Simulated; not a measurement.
# K2F4Rb, r2SCAN: a self-consistent calculation at fixed positions

Program: an electronic-structure code (development build), plane waves with its own PAW datasets. The cell is a known structure type with other elements put in, then strained and with its atoms displaced. It was generated, and needn't be a real material.

## Input

Lengths are in Å, energies in eV and positions fractional. Keys for the starting density, mixing and convergence are left out.

```yaml
crystal:
  lattice:
    - [0.018449, 4.425323, -0.027939]
    - [4.44191, 0.018449, 0.021562]
    - [2.195352, 2.267014, -7.267858]
  atoms:
    - { symbol: K, position: [0.352912, 0.37943, 0.296048] }
    - { symbol: K, position: [0.648316, 0.644728, 0.691438] }
    - { symbol: F, position: [0.016631, 0.522872, 0.004637] }
    - { symbol: F, position: [0.474048, 0.004624, 0.010037] }
    - { symbol: Rb, position: [0.989865, 0.015999, 0.987316] }
    - { symbol: F, position: [0.158836, 0.161427, 0.665837] }
    - { symbol: F, position: [0.863247, 0.839482, 0.306403] }
kpoints:
  mp_grid: { grid: [4, 4, 3], shift: [0.5, 0.5, 0.5] }
magnetization:
  spin_polarized: false
scf:
  occupations: { method: fermi_dirac }
  lower_state_search: "off"
hamiltonian:
  pseudopotentials: { kind: paw }
  xc: r2scan
basis:
  ecutwfc: 500
```

## Result

- Free energy: -9605.0884 eV per cell, -1372.1555 eV per atom (its zero depends on the PAW datasets)
- Energy extrapolated to zero smearing: -9604.9923 eV per cell
- Valence electrons: 55
- k-points at the start of the run: 24
- Spin: not polarised

Electrons near each atom are the smooth valence density's integral over a sphere (radii in Å: K 1.40, F 0.96, Rb 1.40). The spheres may overlap, only waves up to 11 Å⁻¹ are summed, and the values aren't ionic charges.

| Atom | Electrons |
|---|---|
| K 1 | 7.79 |
| K 2 | 7.78 |
| F 3 | 6.67 |
| F 4 | 6.67 |
| Rb 5 | 7.80 |
| F 6 | 6.68 |
| F 7 | 6.67 |

Long-wave Fourier components of the smooth valence density, as its integral over the cell times exp(-iG·r), in electrons:

| h k l | d, Å | Re | Im |
|---|---|---|---|
| 0 0 1 | 7.264 | 10.4 | -0.77 |
| 0 1 0 | 4.259 | 4.12 | 0.73 |
| 1 0 1 | 4.248 | 4.57 | -0.76 |
| 0 1 1 | 4.236 | 6.63 | 1.20 |
| 1 0 0 | 4.218 | 5.88 | -1.83 |
| 0 0 2 | 3.632 | 0.19 | -2.32 |
| 0 1 -1 | 3.289 | 2.98 | -0.12 |
| 1 0 2 | 3.287 | 3.33 | -0.52 |
| 0 1 2 | 3.258 | 3.93 | -1.40 |
| 1 0 -1 | 3.246 | 3.72 | -0.47 |
| 1 1 1 | 3.148 | 15.2 | 1.09 |
| 1 -1 0 | 3.122 | 14.9 | -0.55 |
| 1 1 2 | 2.891 | -16.4 | 1.55 |
| 1 1 0 | 2.886 | -12.4 | 0.88 |

This state isn't known to be the ground state.
